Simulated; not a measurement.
# NaRhK2F6, a composed functional: a self-consistent calculation at fixed positions

Program: an electronic-structure code (development build), plane waves with its own PAW datasets. The cell is a known structure type with other elements put in, then strained and with its atoms displaced. It was generated, and needn't be a real material.

## Input

Lengths are in Å, energies in eV and positions fractional. Keys for the starting density, mixing and convergence are left out.

```yaml
crystal:
  lattice:
    - [0.049769, 4.290767, 4.170168]
    - [4.057611, 0.141143, 4.078795]
    - [4.123121, 4.264904, 0.075632]
  atoms:
    - { symbol: Na, position: [0.495594, 0.520958, 0.460222] }
    - { symbol: Rh, position: [3.6e-05, 0.01274, 0.015167] }
    - { symbol: K, position: [0.265669, 0.239773, 0.251447] }
    - { symbol: K, position: [0.727714, 0.786225, 0.736604] }
    - { symbol: F, position: [0.785887, 0.241102, 0.221437] }
    - { symbol: F, position: [0.241667, 0.744558, 0.225069] }
    - { symbol: F, position: [0.237792, 0.764892, 0.785045] }
    - { symbol: F, position: [0.763322, 0.241034, 0.751504] }
    - { symbol: F, position: [0.222456, 0.235093, 0.757548] }
    - { symbol: F, position: [0.770551, 0.755937, 0.246] }
kpoints:
  mp_grid: { grid: [4, 4, 4], shift: [0.0, 0.0, 0.0] }
magnetization:
  spin_polarized: false
scf:
  occupations: { method: fermi_dirac }
  lower_state_search: "off"
hamiltonian:
  pseudopotentials: { kind: paw }
  xc: { exchange: rpw86, correlation: pbe }
basis:
  ecutwfc: 420
```

## Result

- Free energy: -15950.8145 eV per cell, -1595.0814 eV per atom (its zero depends on the PAW datasets)
- Energy extrapolated to zero smearing: -15950.8144 eV per cell
- Valence electrons: 86
- k-points at the start of the run: 36
- Spin: not polarised

Electrons near each atom are the smooth valence density's integral over a sphere (radii in Å: Na 1.40, Rh 1.40, K 1.40, F 0.96). The spheres may overlap, only waves up to 11 Å⁻¹ are summed, and the values aren't ionic charges.

| Atom | Electrons |
|---|---|
| Na 1 | 8.66 |
| Rh 2 | 17.40 |
| K 3 | 7.83 |
| K 4 | 7.83 |
| F 5 | 6.85 |
| F 6 | 6.76 |
| F 7 | 6.74 |
| F 8 | 6.68 |
| F 9 | 6.80 |
| F 10 | 6.73 |

Long-wave Fourier components of the smooth valence density, as its integral over the cell times exp(-iG·r), in electrons:

| h k l | d, Å | Re | Im |
|---|---|---|---|
| 1 1 1 | 4.855 | 11.9 | -3.29 |
| 1 0 0 | 4.780 | 9.09 | -0.32 |
| 0 0 1 | 4.741 | 9.55 | -3.14 |
| 0 1 0 | 4.642 | 9.74 | -0.19 |
| 1 0 1 | 4.203 | 20.0 | -1.72 |
| 1 1 0 | 4.084 | 20.1 | -2.41 |
| 0 1 1 | 4.064 | 20.1 | 1.36 |
| 2 1 1 | 2.990 | 16.5 | -4.35 |
| 1 1 2 | 2.964 | 16.1 | -0.28 |
| 1 0 -1 | 2.888 | 16.3 | -1.40 |
| 1 -1 0 | 2.882 | 15.5 | 4.01 |
| 1 2 1 | 2.874 | 15.6 | -1.21 |
| 0 1 -1 | 2.872 | 15.0 | -3.52 |
| 2 1 2 | 2.568 | 3.31 | -5.75 |

This state isn't known to be the ground state.
